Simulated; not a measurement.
# S8Eu6, PBE: a self-consistent calculation at fixed positions

Program: an electronic-structure code (development build), plane waves with its own PAW datasets. The cell is strained, with displaced atoms. It was generated, and needn't be a real material.

## Input

Lengths are in Å, energies in eV and positions fractional. Keys for the starting density, mixing and convergence are left out.

```yaml
crystal:
  lattice:
    - [-4.474679, 4.349515, 4.425293]
    - [4.347157, -4.27525, 4.223506]
    - [4.404911, 4.205482, -4.351028]
  atoms:
    - { symbol: S, position: [0.140968, 0.145105, 0.15127] }
    - { symbol: S, position: [0.860819, 0.524583, 0.011738] }
    - { symbol: S, position: [0.520933, 0.017224, 0.367121] }
    - { symbol: S, position: [0.990747, 0.85808, 0.508422] }
    - { symbol: S, position: [0.358234, 0.505386, 0.013063] }
    - { symbol: S, position: [0.64111, 0.625081, 0.623643] }
    - { symbol: S, position: [0.012725, 0.363778, 0.524848] }
    - { symbol: S, position: [0.499472, 0.996899, 0.857237] }
    - { symbol: Eu, position: [0.239933, 0.618022, 0.375433] }
    - { symbol: Eu, position: [0.374516, 0.244705, 0.634787] }
    - { symbol: Eu, position: [0.729324, 0.857917, 0.110049] }
    - { symbol: Eu, position: [0.118168, 0.760132, 0.881003] }
    - { symbol: Eu, position: [0.619104, 0.350219, 0.253283] }
    - { symbol: Eu, position: [0.88602, 0.127437, 0.756706] }
kpoints:
  mp_grid: { grid: [3, 3, 3], shift: [0.5, 0.0, 0.5] }
magnetization:
  spin_polarized: false
scf:
  occupations: { method: fermi_dirac }
  lower_state_search: "off"
hamiltonian:
  pseudopotentials: { kind: paw }
  xc: pbe
basis:
  ecutwfc: 420
```

## Result

- Free energy: -59804.2765 eV per cell, -4271.7340 eV per atom (its zero depends on the PAW datasets)
- Energy extrapolated to zero smearing: -59801.7399 eV per cell
- Valence electrons: 150
- k-points at the start of the run: 14
- Spin: not polarised

Electrons near each atom are the smooth valence density's integral over a sphere (radii in Å: S 1.32, Eu 1.40). The spheres may overlap, only waves up to 11 Å⁻¹ are summed, and the values aren't ionic charges.

| Atom | Electrons |
|---|---|
| S 1 | 5.35 |
| S 2 | 5.34 |
| S 3 | 5.35 |
| S 4 | 5.34 |
| S 5 | 5.33 |
| S 6 | 5.34 |
| S 7 | 5.33 |
| S 8 | 5.36 |
| Eu 9 | 14.65 |
| Eu 10 | 14.66 |
| Eu 11 | 14.68 |
| Eu 12 | 14.68 |
| Eu 13 | 14.69 |
| Eu 14 | 14.68 |

Long-wave Fourier components of the smooth valence density, as the integral over the cell of the density times exp(-iG·r), in electrons:

| h k l | d, Å | Re | Im |
|---|---|---|---|
| 1 0 -1 | 6.241 | -0.70 | -2.05 |
| 1 -1 0 | 6.165 | 0.31 | -1.37 |
| 1 0 0 | 6.132 | -0.09 | -0.28 |
| 0 0 1 | 6.068 | 1.33 | 1.12 |
| 0 1 0 | 6.062 | 0.75 | -0.85 |
| 0 1 -1 | 6.029 | 1.72 | 1.12 |
| 1 -1 -1 | 4.374 | 0.84 | -2.78 |
| 1 1 -1 | 4.322 | -3.79 | -2.11 |
| 1 -1 1 | 4.277 | 1.78 | 3.45 |
| 2 -1 -1 | 3.616 | -13.4 | 21.1 |
| 2 0 -1 | 3.595 | 18.3 | -24.8 |
| 2 -1 0 | 3.567 | -12.3 | 22.9 |
| 1 0 -2 | 3.556 | -11.9 | -21.6 |
| 1 1 -2 | 3.534 | -10.4 | -26.8 |

This state isn't known to be the ground state. Spin polarisation was switched off, and a magnetic state may lie much lower.
